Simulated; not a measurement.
# C4Sb4Dy2, PBEsol: a self-consistent calculation at fixed positions

Program: an electronic-structure code (development build), plane waves with its own PAW datasets. The cell is a known structure type with other elements put in, then strained and with its atoms displaced. It was generated, and needn't be a real material.

## Input

Lengths are in Å, energies in eV and positions fractional. Keys for the starting density, mixing and convergence are left out.

```yaml
crystal:
  lattice:
    - [6.420383, 0.038484, 0.079712]
    - [0.038484, 6.434795, -0.055057]
    - [0.052853, -0.036505, 4.171324]
  symmetry: { detect: false, time_reversal: true }
  atoms:
    - { symbol: C, position: [0.17041, 0.686399, 0.494111] }
    - { symbol: C, position: [0.346936, 0.160965, 0.497023] }
    - { symbol: C, position: [0.871447, 0.350819, 0.484125] }
    - { symbol: C, position: [0.691331, 0.828177, 0.515028] }
    - { symbol: Sb, position: [0.390809, 0.842515, 0.497479] }
    - { symbol: Sb, position: [0.119565, 0.376202, 0.542594] }
    - { symbol: Sb, position: [0.659894, 0.154903, 0.480998] }
    - { symbol: Sb, position: [0.879641, 0.608576, 0.528936] }
    - { symbol: Dy, position: [0.012117, 0.996307, 0.052345], spin: 5.0 }
    - { symbol: Dy, position: [0.499537, 0.492927, 0.96284], spin: 5.0 }
kpoints:
  mp_grid: { grid: [3, 3, 4], shift: [0.5, 0.0, 0.5] }
magnetization:
  spin_polarized: true
  magnetic_field: 21.42
scf:
  occupations: { method: fermi_dirac }
  lower_state_search: "off"
hamiltonian:
  pseudopotentials: { kind: paw }
  xc: pbesol
total_charge: 1
basis:
  ecutwfc: 420
```

## Result

- Free energy: -47596.2032 eV per cell, -4759.6203 eV per atom (its zero depends on the PAW datasets)
- Energy extrapolated to zero smearing: -47595.9840 eV per cell
- Valence electrons: 115
- k-points at the start of the run: 18
- Spin: collinear
- Total spin moment of the cell: about 9.1 μB

Electrons near each atom are the smooth valence density's integral over a sphere (radii in Å: C 1.06, Sb 1.40, Dy 1.40). The spheres may overlap, only waves up to 11 Å⁻¹ are summed, and the values aren't ionic charges. The spin moments are the program's own, from other spheres that don't overlap.

| Atom | Electrons | Spin moment, μB |
|---|---|---|
| C 1 | 4.32 | -0.01 |
| C 2 | 3.92 | 0.00 |
| C 3 | 5.13 | 0.01 |
| C 4 | 4.11 | 0.00 |
| Sb 5 | 14.17 | 0.00 |
| Sb 6 | 14.77 | 0.00 |
| Sb 7 | 13.89 | 0.00 |
| Sb 8 | 14.94 | 0.00 |
| Dy 9 | 17.77 | 4.48 |
| Dy 10 | 17.84 | 4.52 |

Long-wave Fourier components of the smooth valence density, as its integral over the cell times exp(-iG·r), in electrons:

| h k l | d, Å | Re | Im |
|---|---|---|---|
| 0 1 0 | 6.434 | -4.82 | -0.69 |
| 1 0 0 | 6.418 | 2.69 | 1.26 |
| 1 1 0 | 4.572 | 10.5 | -2.17 |
| 1 -1 0 | 4.516 | 3.84 | 1.28 |
| 0 0 1 | 4.170 | -26.3 | 1.85 |
| 1 0 1 | 3.538 | -1.31 | -7.23 |
| 0 1 -1 | 3.527 | 3.35 | 11.3 |
| 0 1 1 | 3.471 | 2.78 | -11.8 |
| 1 0 -1 | 3.457 | -3.24 | 0.90 |
| 0 2 0 | 3.217 | 16.1 | 2.35 |
| 2 0 0 | 3.209 | 21.0 | -0.13 |
| 1 -1 1 | 3.111 | 45.2 | -4.03 |
| 1 1 1 | 3.090 | 41.0 | -4.26 |
| 1 1 -1 | 3.072 | 39.9 | 7.78 |

This state isn't known to be the ground state. An open f shell has many self-consistent states, and a run often ends in a higher one.
